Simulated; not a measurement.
# Ge2Zn2S7SeLi4, LDA: a self-consistent calculation at fixed positions

Program: an electronic-structure code (development build), plane waves with its own PAW datasets. The cell is a crystal's, with a point defect. It was generated, and needn't be a real material.

## Input

Lengths are in Å, energies in eV and positions fractional. Keys for the starting density, mixing and convergence are left out.

```yaml
crystal:
  lattice:
    - [6.370761, -0.011625, 0.013376]
    - [-0.012209, 6.707392, 0.010448]
    - [-0.081232, 0.012716, 8.044388]
  atoms:
    - { symbol: Ge, position: [0.809077, 0.283333, 0.013248] }
    - { symbol: Ge, position: [0.326477, 0.68385, 0.536462] }
    - { symbol: Zn, position: [0.271491, 0.188698, 0.765101] }
    - { symbol: Zn, position: [0.790251, 0.847665, 0.264482] }
    - { symbol: S, position: [0.185064, 0.321237, 0.999169] }
    - { symbol: S, position: [0.652155, 0.711428, 0.492788] }
    - { symbol: S, position: [0.684387, 0.172519, 0.76295] }
    - { symbol: S, position: [0.198503, 0.815311, 0.272528] }
    - { symbol: Se, position: [0.70554, 0.641765, 0.035352] }
    - { symbol: S, position: [0.200223, 0.353972, 0.548098] }
    - { symbol: S, position: [0.68822, 0.179808, 0.249365] }
    - { symbol: S, position: [0.186102, 0.876081, 0.783921] }
    - { symbol: Li, position: [0.316734, 0.195272, 0.273055] }
    - { symbol: Li, position: [0.857497, 0.82347, 0.829343] }
    - { symbol: Li, position: [0.291276, 0.68435, 0.023992] }
    - { symbol: Li, position: [0.836272, 0.302008, 0.489552] }
kpoints:
  mp_grid: { grid: [3, 3, 3], shift: [0.5, 0.5, 0.0] }
magnetization:
  spin_polarized: false
scf:
  occupations: { method: fermi_dirac }
  lower_state_search: "off"
hamiltonian:
  pseudopotentials: { kind: paw }
  xc: lda
basis:
  ecutwfc: 420
```

## Result

- Free energy: -27211.6751 eV per cell, -1700.7297 eV per atom (its zero depends on the PAW datasets)
- Energy extrapolated to zero smearing: -27211.6746 eV per cell
- Valence electrons: 122
- k-points at the start of the run: 14
- Spin: not polarised

Electrons near each atom are the smooth valence density's integral over a sphere (radii in Å: Ge 1.40, Zn 1.40, S 1.32, Se 1.40, Li 1.40). The spheres may overlap, only waves up to 11 Å⁻¹ are summed, and the values aren't ionic charges.

| Atom | Electrons |
|---|---|
| Ge 1 | 13.10 |
| Ge 2 | 13.02 |
| Zn 3 | 11.88 |
| Zn 4 | 11.44 |
| S 5 | 5.36 |
| S 6 | 5.44 |
| S 7 | 5.23 |
| S 8 | 5.23 |
| Se 9 | 15.12 |
| S 10 | 5.43 |
| S 11 | 5.44 |
| S 12 | 5.37 |
| Li 13 | 2.71 |
| Li 14 | 3.06 |
| Li 15 | 2.88 |
| Li 16 | 2.77 |

Long-wave Fourier components of the smooth valence density, as its integral over the cell times exp(-iG·r), in electrons:

| h k l | d, Å | Re | Im |
|---|---|---|---|
| 0 0 1 | 8.044 | 11.7 | -0.99 |
| 0 1 0 | 6.707 | -2.74 | 4.78 |
| 1 0 0 | 6.370 | -2.51 | 8.22 |
| 0 1 1 | 5.160 | 11.4 | -12.9 |
| 0 1 -1 | 5.144 | -19.2 | -13.1 |
| 1 0 -1 | 5.014 | -15.9 | 27.2 |
| 1 0 1 | 4.975 | 31.1 | 23.8 |
| 1 -1 0 | 4.628 | 7.74 | 5.98 |
| 1 1 0 | 4.611 | 0.24 | -9.30 |
| 1 -1 -1 | 4.025 | 0.74 | -12.0 |
| 0 0 2 | 4.022 | 10.1 | -5.05 |
| 1 1 -1 | 4.007 | -11.7 | -11.3 |
| 1 -1 1 | 3.998 | 9.41 | -14.4 |
| 1 1 1 | 3.994 | -0.15 | -12.0 |

This state isn't known to be the ground state.
